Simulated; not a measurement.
# Ga2Sc3S8Sr, PBE: a self-consistent calculation at fixed positions

Program: an electronic-structure code (development build), plane waves with its own PAW datasets. The cell is a known structure type with other elements put in, then strained and with its atoms displaced. It was generated, and needn't be a real material.

## Input

Lengths are in Å, energies in eV and positions fractional. Keys for the starting density, mixing and convergence are left out.

```yaml
crystal:
  lattice:
    - [4.025568, 6.837951, -0.065727]
    - [-3.72225, 6.66283, 0.014044]
    - [-0.063892, -0.023899, 6.182918]
  atoms:
    - { symbol: Ga, position: [0.670309, 0.67411, 0.415772] }
    - { symbol: Ga, position: [0.339569, 0.327156, 0.588546] }
    - { symbol: Sc, position: [0.490956, 0.503145, 0.996374] }
    - { symbol: Sc, position: [0.000744, 0.504788, 0.985169] }
    - { symbol: Sc, position: [0.511381, 0.005222, 0.007559] }
    - { symbol: S, position: [0.667281, 0.688596, 0.76352] }
    - { symbol: S, position: [0.342107, 0.328742, 0.245656] }
    - { symbol: S, position: [0.371483, 0.815261, 0.219196] }
    - { symbol: S, position: [0.839998, 0.342228, 0.233113] }
    - { symbol: S, position: [0.81789, 0.839693, 0.241669] }
    - { symbol: S, position: [0.169988, 0.154133, 0.748445] }
    - { symbol: S, position: [0.169821, 0.651514, 0.768587] }
    - { symbol: S, position: [0.67086, 0.151716, 0.799804] }
    - { symbol: Sr, position: [0.995654, 0.996562, 0.513719] }
kpoints:
  mp_grid: { grid: [3, 3, 3], shift: [0.5, 0.0, 0.0] }
magnetization:
  spin_polarized: false
scf:
  occupations: { method: fermi_dirac }
  lower_state_search: "off"
hamiltonian:
  pseudopotentials: { kind: paw }
  xc: pbe
basis:
  ecutwfc: 420
```

## Result

- Free energy: -24754.1185 eV per cell, -1768.1513 eV per atom (its zero depends on the PAW datasets)
- Energy extrapolated to zero smearing: -24754.0442 eV per cell
- Valence electrons: 117
- k-points at the start of the run: 14
- Spin: not polarised

Electrons near each atom are the smooth valence density's integral over a sphere (radii in Å: Ga 1.40, Sc 1.40, S 1.32, Sr 1.40). The spheres may overlap, only waves up to 11 Å⁻¹ are summed, and the values aren't ionic charges.

| Atom | Electrons |
|---|---|
| Ga 1 | 12.23 |
| Ga 2 | 12.13 |
| Sc 3 | 9.46 |
| Sc 4 | 9.42 |
| Sc 5 | 9.62 |
| S 6 | 5.48 |
| S 7 | 5.49 |
| S 8 | 5.40 |
| S 9 | 5.33 |
| S 10 | 5.41 |
| S 11 | 5.33 |
| S 12 | 5.42 |
| S 13 | 5.37 |
| Sr 14 | 8.14 |

Long-wave Fourier components of the smooth valence density, as its integral over the cell times exp(-iG·r), in electrons:

| h k l | d, Å | Re | Im |
|---|---|---|---|
| 1 0 0 | 6.848 | -14.8 | 1.71 |
| 1 1 0 | 6.745 | -15.9 | 2.44 |
| 0 1 0 | 6.587 | -11.6 | 1.07 |
| 0 0 1 | 6.182 | 4.38 | 1.38 |
| 1 0 -1 | 4.639 | -17.5 | -1.95 |
| 1 1 -1 | 4.573 | 5.98 | 0.79 |
| 1 1 1 | 4.542 | -14.3 | 2.06 |
| 1 0 1 | 4.540 | 4.15 | 2.84 |
| 0 1 1 | 4.539 | 3.48 | 0.24 |
| 0 1 -1 | 4.477 | -15.2 | -0.23 |
| 2 1 0 | 3.966 | 18.9 | -3.39 |
| 1 -1 0 | 3.870 | 18.7 | 2.64 |
| 1 2 0 | 3.814 | 18.3 | -1.05 |
| 2 0 0 | 3.424 | 4.81 | 1.17 |

This state isn't known to be the ground state.
